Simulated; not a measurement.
# S4Cu2ZnSn, a composed functional: a self-consistent calculation at fixed positions

Program: an electronic-structure code (development build), plane waves with its own PAW datasets. The cell is a crystal's, with a point defect. It was generated, and needn't be a real material.

## Input

Lengths are in Å, energies in eV and positions fractional. Keys for the starting density, mixing and convergence are left out.

```yaml
crystal:
  lattice:
    - [-0.040224, 5.503462, -0.100463]
    - [5.379084, -0.040224, -0.038693]
    - [2.708056, 2.831908, -5.454451]
  atoms:
    - { symbol: S, position: [0.028033, 0.004944, 0.950643] }
    - { symbol: Cu, position: [0.769563, 0.248286, 0.506327] }
    - { symbol: Zn, position: [0.230496, 0.730363, 0.49822] }
    - { symbol: Sn, position: [0.505004, 0.511855, 0.997992] }
    - { symbol: S, position: [0.379776, 0.921482, 0.726183] }
    - { symbol: Cu, position: [0.166286, 0.146685, 0.230624] }
    - { symbol: S, position: [0.890812, 0.335339, 0.741953] }
    - { symbol: S, position: [0.614609, 0.628306, 0.270362] }
kpoints:
  mp_grid: { grid: [4, 4, 4], shift: [0.0, 0.0, 0.0] }
magnetization:
  spin_polarized: false
scf:
  occupations: { method: fermi_dirac }
  lower_state_search: "off"
hamiltonian:
  pseudopotentials: { kind: paw }
  xc: { exchange: { slater: 0.85, pbe: 0.15 }, correlation: vwn5 }
basis:
  ecutwfc: 420
```

## Result

- Free energy: -25821.1354 eV per cell, -3227.6419 eV per atom (its zero depends on the PAW datasets)
- Energy extrapolated to zero smearing: -25821.0939 eV per cell
- Valence electrons: 88
- k-points at the start of the run: 36
- Spin: not polarised

Electrons near each atom are the smooth valence density's integral over a sphere (radii in Å: S 1.32, Cu 1.40, Zn 1.40, Sn 1.40). The spheres may overlap, only waves up to 11 Å⁻¹ are summed, and the values aren't ionic charges.

| Atom | Electrons |
|---|---|
| S 1 | 5.50 |
| Cu 2 | 18.79 |
| Zn 3 | 11.52 |
| Sn 4 | 12.53 |
| S 5 | 5.54 |
| Cu 6 | 18.80 |
| S 7 | 5.57 |
| S 8 | 5.40 |

Long-wave Fourier components of the smooth valence density, as its integral over the cell times exp(-iG·r), in electrons:

| h k l | d, Å | Re | Im |
|---|---|---|---|
| 0 0 1 | 5.382 | -11.5 | -10.6 |
| 1 0 1 | 4.973 | -20.8 | -12.6 |
| 0 1 1 | 4.840 | -12.5 | 0.86 |
| 1 0 0 | 4.826 | 2.02 | -5.83 |
| 0 1 0 | 4.783 | 1.15 | -18.2 |
| 1 -1 0 | 3.875 | 0.70 | 0.65 |
| 1 1 1 | 3.817 | -23.8 | 4.29 |
| 1 -1 1 | 3.168 | 34.7 | -24.7 |
| 1 1 2 | 3.168 | 36.2 | 23.0 |
| 1 -1 -1 | 3.122 | 37.9 | 20.1 |
| 1 1 0 | 3.061 | 27.5 | -22.3 |
| 1 0 2 | 3.057 | -10.9 | 15.8 |
| 0 1 2 | 3.005 | -19.0 | 2.97 |
| 0 1 -1 | 2.965 | 4.16 | 10.3 |

This state isn't known to be the ground state.
